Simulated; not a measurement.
# NiF6Pt, PBEsol with spin-orbit coupling: a self-consistent calculation at fixed positions

Program: an electronic-structure code (development build), plane waves with its own PAW datasets. The cell matches entry 1536617 of the Crystallography Open Database, at 0.990 times its volume per atom.

## Input

Lengths are in Å, energies in eV and positions fractional. Keys for the starting density, mixing and convergence are left out.

```yaml
crystal:
  lattice:
    - [4.913573, 0.0, 0.0]
    - [-2.456787, 4.255284, 0.0]
    - [-2.456787, 1.418428, 4.544806]
  atoms:
    - { symbol: Ni, position: [0.5, 0.5, 0.5], spin: 2, spin_axis: [-0.45857, 0.26475, 0.8483] }
    - { symbol: F, position: [0.242, 0.118, 0.751] }
    - { symbol: F, position: [0.882, 0.373, 0.751] }
    - { symbol: F, position: [0.627, 0.758, 0.751] }
    - { symbol: F, position: [0.758, 0.882, 0.249] }
    - { symbol: F, position: [0.118, 0.627, 0.249] }
    - { symbol: F, position: [0.373, 0.242, 0.249] }
    - { symbol: Pt, position: [0.0, 0.0, 0.0] }
kpoints:
  mp_grid: { grid: [5, 5, 4], shift: [0.0, 0.0, 0.5] }
magnetization:
  noncollinear: true
  spin_orbit: true
scf:
  occupations: { method: fermi_dirac, width: 0.0952 }
hamiltonian:
  pseudopotentials: { kind: paw_fr }
  xc: pbesol
basis:
  ecutwfc: 420
```

## Result

- Free energy: -23020.6069 eV per cell, -2877.5759 eV per atom (its zero depends on the PAW datasets)
- Energy extrapolated to zero smearing: -23020.6054 eV per cell
- Valence electrons: 78
- k-points at the start of the run: 50
- Spin: spinor wavefunctions
- Total spin moment of the cell: about (-1.5, 1.3, -0.3) μB

Electrons near each atom are the smooth valence density's integral over a sphere (radii in Å: Ni 1.38, F 0.96, Pt 1.40). The spheres may overlap, only waves up to 11 Å⁻¹ are summed, and the values aren't ionic charges. The spin moments are the program's own, under a smooth weight round each atom that overlaps its neighbours', so an atom can show some of a neighbour's spin and they needn't add up to the total.

| Atom | Electrons | Spin moment (x, y, z), μB |
|---|---|---|
| Ni 1 | 17.96 | -1.20, 1.01, -0.24 |
| F 2 | 6.76 | -0.08, 0.08, -0.02 |
| F 3 | 6.76 | -0.08, 0.08, -0.02 |
| F 4 | 6.76 | -0.08, 0.08, -0.01 |
| F 5 | 6.76 | -0.08, 0.08, -0.02 |
| F 6 | 6.76 | -0.08, 0.08, -0.02 |
| F 7 | 6.76 | -0.08, 0.08, -0.01 |
| Pt 8 | 18.03 | -0.04, 0.07, -0.01 |

Long-wave Fourier components of the smooth valence density, as its integral over the cell times exp(-iG·r), in electrons:

| h k l | d, Å | Re | Im |
|---|---|---|---|
| 0 0 1 | 4.545 | -1.38 | 0.00 |
| 0 1 0 | 4.062 | -0.82 | 0.00 |
| 1 -1 -1 | 4.062 | -0.82 | 0.00 |
| 1 0 0 | 4.062 | -0.82 | 0.00 |
| 0 1 1 | 3.610 | 31.1 | 0.00 |
| 1 -1 0 | 3.610 | 31.1 | 0.00 |
| 1 0 -1 | 3.610 | 31.1 | 0.00 |
| 0 1 -1 | 2.660 | 18.1 | 0.00 |
| 1 -1 -2 | 2.660 | 18.1 | 0.00 |
| 1 0 1 | 2.660 | 18.1 | 0.00 |
| 1 -2 -1 | 2.457 | 7.18 | 0.00 |
| 1 1 0 | 2.457 | 7.18 | 0.00 |
| 2 -1 -1 | 2.457 | 7.18 | 0.00 |
| 0 1 2 | 2.296 | -4.44 | 0.00 |

This state isn't known to be the ground state.
